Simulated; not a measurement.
# Cd2Au2S4Cs2, a composed functional: a self-consistent calculation at fixed positions

Program: an electronic-structure code (development build), plane waves with its own PAW datasets. The cell is strained, with displaced atoms. It was generated, and needn't be a real material.

## Input

Lengths are in Å, energies in eV and positions fractional. Keys for the starting density, mixing and convergence are left out.

```yaml
crystal:
  lattice:
    - [6.833204, 0.026943, -0.004141]
    - [3.387841, -7.109759, 0.092508]
    - [0.003797, 0.081246, -6.034098]
  atoms:
    - { symbol: Cd, position: [0.772364, 0.987241, 0.499059] }
    - { symbol: Cd, position: [0.258424, 0.008146, 0.515416] }
    - { symbol: Au, position: [0.518643, 0.995644, 0.024122] }
    - { symbol: Au, position: [0.994529, 0.987778, 0.007071] }
    - { symbol: S, position: [0.606942, 0.782328, 0.722906] }
    - { symbol: S, position: [0.899202, 0.210519, 0.705948] }
    - { symbol: S, position: [0.38339, 0.22802, 0.288855] }
    - { symbol: S, position: [0.111308, 0.7871, 0.278295] }
    - { symbol: Cs, position: [0.243846, 0.519404, 0.774545] }
    - { symbol: Cs, position: [0.759016, 0.486743, 0.235804] }
kpoints:
  mp_grid: { grid: [3, 3, 3], shift: [0.0, 0.5, 0.5] }
magnetization:
  spin_polarized: false
scf:
  occupations: { method: fermi_dirac }
  lower_state_search: "off"
hamiltonian:
  pseudopotentials: { kind: paw }
  xc:
    exchange: { pbe: { weight: 1.0, kappa: 0.462, mu: 0.1663 } }
    correlation: pbesol
basis:
  ecutwfc: 420
```

## Result

- Free energy: -57376.3051 eV per cell, -5737.6305 eV per atom (its zero depends on the PAW datasets)
- Energy extrapolated to zero smearing: -57376.3051 eV per cell
- Valence electrons: 120
- k-points at the start of the run: 14
- Spin: not polarised

Electrons near each atom are the smooth valence density's integral over a sphere (radii in Å: Cd 1.40, Au 1.40, S 1.32, Cs 1.40). The spheres may overlap, only waves up to 11 Å⁻¹ are summed, and the values aren't ionic charges.

| Atom | Electrons |
|---|---|
| Cd 1 | 18.68 |
| Cd 2 | 18.69 |
| Au 3 | 17.94 |
| Au 4 | 17.95 |
| S 5 | 5.30 |
| S 6 | 5.30 |
| S 7 | 5.34 |
| S 8 | 5.45 |
| Cs 9 | 6.67 |
| Cs 10 | 6.67 |

Long-wave Fourier components of the smooth valence density, as its integral over the cell times exp(-iG·r), in electrons:

| h k l | d, Å | Re | Im |
|---|---|---|---|
| 0 1 0 | 7.121 | 61.3 | 2.55 |
| 1 0 0 | 6.180 | 2.51 | 1.88 |
| 1 1 0 | 6.142 | 0.10 | 3.21 |
| 0 0 1 | 6.032 | -5.02 | -1.75 |
| 0 1 -1 | 4.665 | -3.54 | 3.02 |
| 0 1 1 | 4.543 | -5.66 | 0.79 |
| 1 0 1 | 4.344 | 0.54 | 3.25 |
| 1 1 -1 | 4.327 | -1.29 | 1.79 |
| 1 0 -1 | 4.290 | -3.05 | 0.71 |
| 1 1 1 | 4.281 | 2.77 | 4.67 |
| 1 -1 0 | 3.913 | 2.86 | 1.38 |
| 1 2 0 | 3.884 | -3.64 | 3.66 |
| 0 2 0 | 3.561 | 51.3 | 3.66 |
| 2 1 0 | 3.417 | 17.1 | 3.92 |

This state isn't known to be the ground state.
